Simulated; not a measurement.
# Si2Fe4V2CuBr, r2SCAN: a self-consistent calculation at fixed positions

Program: an electronic-structure code (development build), plane waves with its own PAW datasets. The cell is a stack of two films. It was generated, and needn't be a real material.

## Input

Lengths are in Å, energies in eV and positions fractional. Keys for the starting density, mixing and convergence are left out.

```yaml
crystal:
  lattice:
    - [3.986367, 0.005518, -0.026855]
    - [1.988404, -3.482042, 0.009541]
    - [-0.070831, -0.069951, 10.511758]
  atoms:
    - { symbol: Si, position: [0.538185, 0.565444, 0.114117] }
    - { symbol: Si, position: [0.858131, 0.944821, 0.393257] }
    - { symbol: Fe, position: [0.212401, 0.239922, 0.042258] }
    - { symbol: Fe, position: [0.528231, 0.591277, 0.333686] }
    - { symbol: Fe, position: [0.847301, 0.945962, 0.182972] }
    - { symbol: Fe, position: [0.201189, 0.245743, 0.472616] }
    - { symbol: V, position: [0.177656, 0.263598, 0.264088] }
    - { symbol: V, position: [0.505658, 0.604215, 0.562775] }
    - { symbol: Cu, position: [0.252774, 0.469038, 0.742559] }
    - { symbol: Br, position: [0.589551, 0.815781, 0.822326] }
kpoints:
  mp_grid: { grid: [5, 5, 2], shift: [0.0, 0.0, 0.5] }
magnetization:
  spin_polarized: false
scf:
  occupations: { method: fermi_dirac }
  lower_state_search: "off"
hamiltonian:
  pseudopotentials: { kind: paw }
  xc: r2scan
basis:
  ecutwfc: 500
```

## Result

- Free energy: -34477.7955 eV per cell, -3447.7796 eV per atom (its zero depends on the PAW datasets)
- Energy extrapolated to zero smearing: -34477.6903 eV per cell
- Valence electrons: 124
- k-points at the start of the run: 25
- Spin: not polarised

Electrons near each atom are the smooth valence density's integral over a sphere (radii in Å: Si 1.40, Fe 1.40, V 1.40, Cu 1.40, Br 1.40). The spheres may overlap, only waves up to 11 Å⁻¹ are summed, and the values aren't ionic charges.

| Atom | Electrons |
|---|---|
| Si 1 | 3.88 |
| Si 2 | 4.08 |
| Fe 3 | 15.76 |
| Fe 4 | 16.56 |
| Fe 5 | 16.39 |
| Fe 6 | 16.33 |
| V 7 | 13.00 |
| V 8 | 12.15 |
| Cu 9 | 18.55 |
| Br 10 | 6.21 |

Long-wave Fourier components of the smooth valence density, as its integral over the cell times exp(-iG·r), in electrons:

| h k l | d, Å | Re | Im |
|---|---|---|---|
| 0 0 1 | 10.510 | -12.5 | -22.3 |
| 0 0 2 | 5.255 | -13.3 | -4.21 |
| 0 0 3 | 3.503 | -4.25 | -12.8 |
| 0 1 0 | 3.485 | -19.3 | -16.1 |
| 1 0 0 | 3.464 | -7.31 | -31.4 |
| 1 1 0 | 3.456 | -16.5 | 0.55 |
| 0 1 1 | 3.321 | 10.1 | -21.4 |
| 1 0 -1 | 3.308 | 0.63 | 11.6 |
| 0 1 -1 | 3.295 | 22.0 | 13.5 |
| 1 1 -1 | 3.288 | 3.21 | 12.5 |
| 1 1 1 | 3.278 | -21.2 | 10.8 |
| 1 0 1 | 3.272 | 25.0 | -2.63 |
| 0 1 2 | 2.922 | 6.33 | -21.0 |
| 1 0 -2 | 2.917 | -2.52 | 2.91 |

This state isn't known to be the ground state.
